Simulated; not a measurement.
# Sn2O7N2F2, PBE: a self-consistent calculation at fixed positions

Program: an electronic-structure code (development build), plane waves with its own PAW datasets. The cell is a known structure type with other elements put in, at an estimated volume. It was generated, and needn't be a real material.

## Input

Lengths are in Å, energies in eV and positions fractional. Keys for the starting density, mixing and convergence are left out.

```yaml
crystal:
  lattice:
    - [-4.997836, 0.0, 0.0]
    - [0.0, 0.0, 4.744192]
    - [0.0, 7.277148, 2.372096]
  atoms:
    - { symbol: Sn, position: [0.0, 0.11948, 0.75804] }
    - { symbol: Sn, position: [0.0, 0.87752, 0.24196] }
    - { symbol: O, position: [0.5, 0.2883, 0.7654] }
    - { symbol: O, position: [0.5, 0.0537, 0.2346] }
    - { symbol: O, position: [0.2881, 0.6774, 0.6252] }
    - { symbol: O, position: [0.7119, 0.3026, 0.3748] }
    - { symbol: O, position: [0.7119, 0.6774, 0.6252] }
    - { symbol: O, position: [0.2881, 0.3026, 0.3748] }
    - { symbol: "N", position: [0.5, 0.5503, 0.6754] }
    - { symbol: "N", position: [0.5, 0.2257, 0.3246] }
    - { symbol: F, position: [0.746, 0.768, 0.0] }
    - { symbol: F, position: [0.254, 0.768, 0.0] }
    - { symbol: O, position: [0.0, 0.282, 0.0] }
kpoints:
  mp_grid: { grid: [4, 4, 3], shift: [0.5, 0.0, 0.0] }
magnetization:
  spin_polarized: false
scf:
  occupations: { method: fermi_dirac }
  lower_state_search: "off"
hamiltonian:
  pseudopotentials: { kind: paw }
  xc: pbe
basis:
  ecutwfc: 420
```

## Result

- Free energy: -18390.1222 eV per cell, -1414.6248 eV per atom (its zero depends on the PAW datasets)
- Energy extrapolated to zero smearing: -18389.9674 eV per cell
- Valence electrons: 94
- k-points at the start of the run: 14
- Spin: not polarised

Electrons near each atom are the smooth valence density's integral over a sphere (radii in Å: Sn 1.40, O 0.95, N 1.02, F 0.96). The spheres may overlap, only waves up to 11 Å⁻¹ are summed, and the values aren't ionic charges.

| Atom | Electrons |
|---|---|
| Sn 1 | 11.84 |
| Sn 2 | 11.84 |
| O 3 | 6.04 |
| O 4 | 6.04 |
| O 5 | 6.04 |
| O 6 | 6.04 |
| O 7 | 6.04 |
| O 8 | 6.04 |
| N 9 | 7.12 |
| N 10 | 7.12 |
| F 11 | 6.58 |
| F 12 | 6.58 |
| O 13 | 5.40 |

Long-wave Fourier components of the smooth valence density, as its integral over the cell times exp(-iG·r), in electrons:

| h k l | d, Å | Re | Im |
|---|---|---|---|
| 0 0 1 | 7.277 | 1.57 | 0.00 |
| 1 0 0 | 4.998 | 3.13 | 0.00 |
| 0 1 0 | 4.511 | 8.07 | -2.36 |
| 0 1 1 | 4.511 | 8.07 | -2.36 |
| 1 0 1 | 4.120 | 11.5 | 0.00 |
| 1 0 -1 | 4.120 | 11.5 | 0.00 |
| 0 0 2 | 3.639 | -14.9 | 0.00 |
| 0 1 2 | 3.392 | 8.41 | 16.9 |
| 0 1 -1 | 3.392 | 8.41 | 16.9 |
| 1 1 0 | 3.349 | 12.6 | 3.55 |
| 1 1 1 | 3.349 | 12.6 | 3.55 |
| 1 -1 0 | 3.349 | 12.6 | -3.55 |
| 1 -1 -1 | 3.349 | 12.6 | -3.55 |
| 1 0 2 | 2.942 | 0.10 | 0.00 |

This state isn't known to be the ground state.
